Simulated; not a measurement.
# Fe2Se8Lu4, PBE: a self-consistent calculation at fixed positions

Program: an electronic-structure code (development build), plane waves with its own PAW datasets. The cell is a known structure type with other elements put in, at an estimated volume. It was generated, and needn't be a real material.

## Input

Lengths are in Å, energies in eV and positions fractional. Keys for the starting density, mixing and convergence are left out.

```yaml
crystal:
  lattice:
    - [0.0, 5.589471, 5.589471]
    - [5.589471, 0.0, 5.589471]
    - [5.589471, 5.589471, 0.0]
  atoms:
    - { symbol: Fe, position: [0.0, 0.0, 0.0] }
    - { symbol: Fe, position: [0.25, 0.25, 0.25] }
    - { symbol: Se, position: [0.376, 0.376, 0.376] }
    - { symbol: Se, position: [0.378, 0.874, 0.874] }
    - { symbol: Se, position: [0.376, 0.376, 0.872] }
    - { symbol: Se, position: [0.874, 0.378, 0.874] }
    - { symbol: Se, position: [0.872, 0.376, 0.376] }
    - { symbol: Se, position: [0.874, 0.874, 0.874] }
    - { symbol: Se, position: [0.376, 0.872, 0.376] }
    - { symbol: Se, position: [0.874, 0.874, 0.378] }
    - { symbol: Lu, position: [0.625, 0.625, 0.625] }
    - { symbol: Lu, position: [0.125, 0.625, 0.625] }
    - { symbol: Lu, position: [0.625, 0.625, 0.125] }
    - { symbol: Lu, position: [0.625, 0.125, 0.625] }
kpoints:
  mp_grid: { grid: [3, 3, 3], shift: [0.0, 0.0, 0.0] }
magnetization:
  spin_polarized: false
scf:
  occupations: { method: fermi_dirac, width: 0.1474 }
  lower_state_search: "off"
hamiltonian:
  pseudopotentials: { kind: paw }
  xc: pbe
basis:
  ecutwfc: 420
```

## Result

- Free energy: -111658.1588 eV per cell, -7975.5828 eV per atom (its zero depends on the PAW datasets)
- Energy extrapolated to zero smearing: -111657.5105 eV per cell
- Valence electrons: 260
- k-points at the start of the run: 4
- Spin: not polarised

Electrons near each atom are the smooth valence density's integral over a sphere (radii in Å: Fe 1.40, Se 1.40, Lu 1.40). The spheres may overlap, only waves up to 11 Å⁻¹ are summed, and the values aren't ionic charges.

| Atom | Electrons |
|---|---|
| Fe 1 | 15.40 |
| Fe 2 | 15.40 |
| Se 3 | 15.12 |
| Se 4 | 15.12 |
| Se 5 | 15.12 |
| Se 6 | 15.12 |
| Se 7 | 15.12 |
| Se 8 | 15.12 |
| Se 9 | 15.12 |
| Se 10 | 15.12 |
| Lu 11 | 22.86 |
| Lu 12 | 22.86 |
| Lu 13 | 22.86 |
| Lu 14 | 22.86 |

Long-wave Fourier components of the smooth valence density, as its integral over the cell times exp(-iG·r), in electrons:

| h k l | d, Å | Re | Im |
|---|---|---|---|
| 0 1 0 | 6.454 | -18.0 | 18.0 |
| 1 0 0 | 6.454 | -18.0 | 18.0 |
| 1 1 1 | 6.454 | -18.0 | -18.0 |
| 0 0 1 | 6.454 | -18.0 | 18.0 |
| 1 -1 0 | 3.952 | 25.7 | 0.00 |
| 1 2 1 | 3.952 | 25.7 | 0.00 |
| 2 1 1 | 3.952 | 25.7 | 0.00 |
| 0 1 -1 | 3.952 | 25.7 | 0.00 |
| 1 0 -1 | 3.952 | 25.7 | 0.00 |
| 1 1 2 | 3.952 | 25.7 | 0.00 |
| 0 2 1 | 3.371 | 37.7 | 37.7 |
| 1 -1 1 | 3.371 | 37.7 | -37.7 |
| 1 -1 -1 | 3.371 | 37.7 | 37.7 |
| 2 0 1 | 3.371 | 37.7 | 37.7 |

This state isn't known to be the ground state.
